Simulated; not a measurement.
# Cu2O4Cs2, r2SCAN +U: a self-consistent calculation at fixed positions

Program: an electronic-structure code (development build), plane waves with its own PAW datasets. The cell matches entry 1527507 of the Crystallography Open Database, at 1.035 times its volume per atom.

## Input

Lengths are in Å, energies in eV and positions fractional. Keys for the starting density, mixing and convergence are left out.

```yaml
crystal:
  lattice:
    - [2.64017864, 6.16547463, 0.0]
    - [2.64017864, -6.16547463, 0.0]
    - [0.0, 0.0, -5.49278544]
  atoms:
    - { symbol: Cu, position: [0.0, 0.0, 0.75] }
    - { symbol: Cu, position: [0.0, 0.0, 0.25] }
    - { symbol: O, position: [0.103, 0.897, 0.0] }
    - { symbol: O, position: [0.897, 0.103, 0.5] }
    - { symbol: O, position: [0.897, 0.103, 0.0] }
    - { symbol: O, position: [0.103, 0.897, 0.5] }
    - { symbol: Cs, position: [0.319, 0.681, 0.75] }
    - { symbol: Cs, position: [0.681, 0.319, 0.25] }
kpoints:
  mp_grid: { grid: [4, 4, 4], shift: [0.5, 0.5, 0.5] }
magnetization:
  spin_polarized: false
scf:
  occupations: { method: cold, width: 0.0775 }
hamiltonian:
  pseudopotentials: { kind: paw }
  xc: r2scan
  hubbard:
    projectors: all-electron-ortho-atomic
    sites: [{ species: Cu, l: d, u_eff: 1.24 }]
basis:
  ecutwfc: 500
```

## Result

- Free energy: -26906.5041 eV per cell, -3363.3130 eV per atom (its zero depends on the PAW datasets)
- Energy extrapolated to zero smearing: -26906.5041 eV per cell
- Valence electrons: 80
- k-points at the start of the run: 12
- Spin: not polarised

Electrons near each atom are the smooth valence density's integral over a sphere (radii in Å: Cu 1.40, O 0.95, Cs 1.40). The spheres may overlap, only waves up to 11 Å⁻¹ are summed, and the values aren't ionic charges.

| Atom | Electrons |
|---|---|
| Cu 1 | 19.55 |
| Cu 2 | 19.55 |
| O 3 | 5.61 |
| O 4 | 5.61 |
| O 5 | 5.61 |
| O 6 | 5.61 |
| Cs 7 | 6.70 |
| Cs 8 | 6.70 |

Eigenvalues of the Hubbard occupation matrices (for one spin):

- Cu 1 3d: 0.64 0.97 0.99 0.99 0.99
- Cu 2 3d: 0.64 0.97 0.99 0.99 0.99

Long-wave Fourier components of the smooth valence density, as its integral over the cell times exp(-iG·r), in electrons:

| h k l | d, Å | Re | Im |
|---|---|---|---|
| 1 -1 0 | 6.165 | 32.6 | 0.00 |
| 1 0 0 | 4.854 | 46.4 | 0.00 |
| 0 1 0 | 4.854 | 46.4 | 0.00 |
| 1 -1 1 | 4.101 | -7.42 | 0.00 |
| 1 -1 -1 | 4.101 | 7.42 | 0.00 |
| 1 0 1 | 3.637 | 7.59 | 0.00 |
| 1 0 -1 | 3.637 | -7.59 | 0.00 |
| 0 1 1 | 3.637 | -7.59 | 0.00 |
| 0 1 -1 | 3.637 | 7.59 | 0.00 |
| 2 -1 0 | 3.244 | 29.5 | 0.00 |
| 1 -2 0 | 3.244 | 29.5 | 0.00 |
| 2 -2 0 | 3.083 | 12.2 | 0.00 |
| 2 -1 1 | 2.793 | -1.35 | 0.00 |
| 2 -1 -1 | 2.793 | 1.35 | 0.00 |

This state isn't known to be the ground state.
